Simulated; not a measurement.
# Mn2Na2Sb2, PBE with spin-orbit coupling: a self-consistent calculation at fixed positions

Program: an electronic-structure code (development build), plane waves with its own PAW datasets. The cell is a known structure type with other elements put in, at an estimated volume. It was generated, and needn't be a real material.

## Input

Lengths are in Å, energies in eV and positions fractional. Keys for the starting density, mixing and convergence are left out.

```yaml
crystal:
  lattice:
    - [4.46208912, 0.0, 0.0]
    - [0.0, 4.46208912, 0.0]
    - [0.0, 0.0, 7.52726405]
  atoms:
    - { symbol: Mn, position: [0.75, 0.25, 0.5], spin: 4.5, spin_axis: [0.0, 0.0, 1.0] }
    - { symbol: Mn, position: [0.25, 0.75, 0.5], spin: -4.5, spin_axis: [0.0, 0.0, 1.0] }
    - { symbol: Na, position: [0.25, 0.25, 0.153] }
    - { symbol: Na, position: [0.75, 0.75, 0.847] }
    - { symbol: Sb, position: [0.25, 0.25, 0.721] }
    - { symbol: Sb, position: [0.75, 0.75, 0.279] }
kpoints:
  mp_grid: { grid: [4, 4, 3], shift: [0.0, 0.0, 0.5] }
magnetization:
  noncollinear: true
  spin_orbit: true
scf:
  occupations: { method: fermi_dirac }
hamiltonian:
  pseudopotentials: { kind: paw_fr }
  xc: pbe
basis:
  ecutwfc: 420
```

## Result

- Free energy: -23746.0296 eV per cell, -3957.6716 eV per atom (its zero depends on the PAW datasets)
- Energy extrapolated to zero smearing: -23746.0179 eV per cell
- Valence electrons: 78
- k-points at the start of the run: 13
- Spin: spinor wavefunctions
- Total spin moment of the cell: about (0.0, 0.0, 0.0) μB

Electrons near each atom are the smooth valence density's integral over a sphere (radii in Å: Mn 1.40, Na 1.40, Sb 1.40). The spheres may overlap, only waves up to 11 Å⁻¹ are summed, and the values aren't ionic charges. The spin moments are the program's own, under a smooth weight round each atom that overlaps its neighbours', so an atom can show some of a neighbour's spin and they needn't add up to the total.

| Atom | Electrons | Spin moment (x, y, z), μB |
|---|---|---|
| Mn 1 | 14.05 | 0.00, 0.00, 3.55 |
| Mn 2 | 14.05 | 0.00, 0.00, -3.55 |
| Na 3 | 8.24 | 0.00, 0.00, 0.00 |
| Na 4 | 8.24 | 0.00, 0.00, 0.00 |
| Sb 5 | 13.24 | 0.00, 0.00, 0.00 |
| Sb 6 | 13.24 | 0.00, 0.00, 0.00 |

Long-wave Fourier components of the smooth valence density, as its integral over the cell times exp(-iG·r), in electrons:

| h k l | d, Å | Re | Im |
|---|---|---|---|
| 0 0 1 | 7.527 | -23.3 | 0.00 |
| 0 1 1 | 3.838 | 9.09 | 0.00 |
| 0 1 -1 | 3.838 | -9.09 | 0.00 |
| 1 0 1 | 3.838 | 9.09 | 0.00 |
| 1 0 -1 | 3.838 | -9.09 | 0.00 |
| 0 0 2 | 3.764 | -1.42 | 0.00 |
| 1 1 0 | 3.155 | -10.8 | 0.00 |
| 1 -1 0 | 3.155 | 10.8 | 0.00 |
| 1 1 1 | 2.910 | -24.7 | 0.00 |
| 1 1 -1 | 2.910 | -24.7 | 0.00 |
| 1 -1 1 | 2.910 | 24.7 | 0.00 |
| 1 -1 -1 | 2.910 | 24.7 | 0.00 |
| 0 1 2 | 2.877 | -18.3 | 0.00 |
| 0 1 -2 | 2.877 | 18.3 | 0.00 |

This state isn't known to be the ground state.
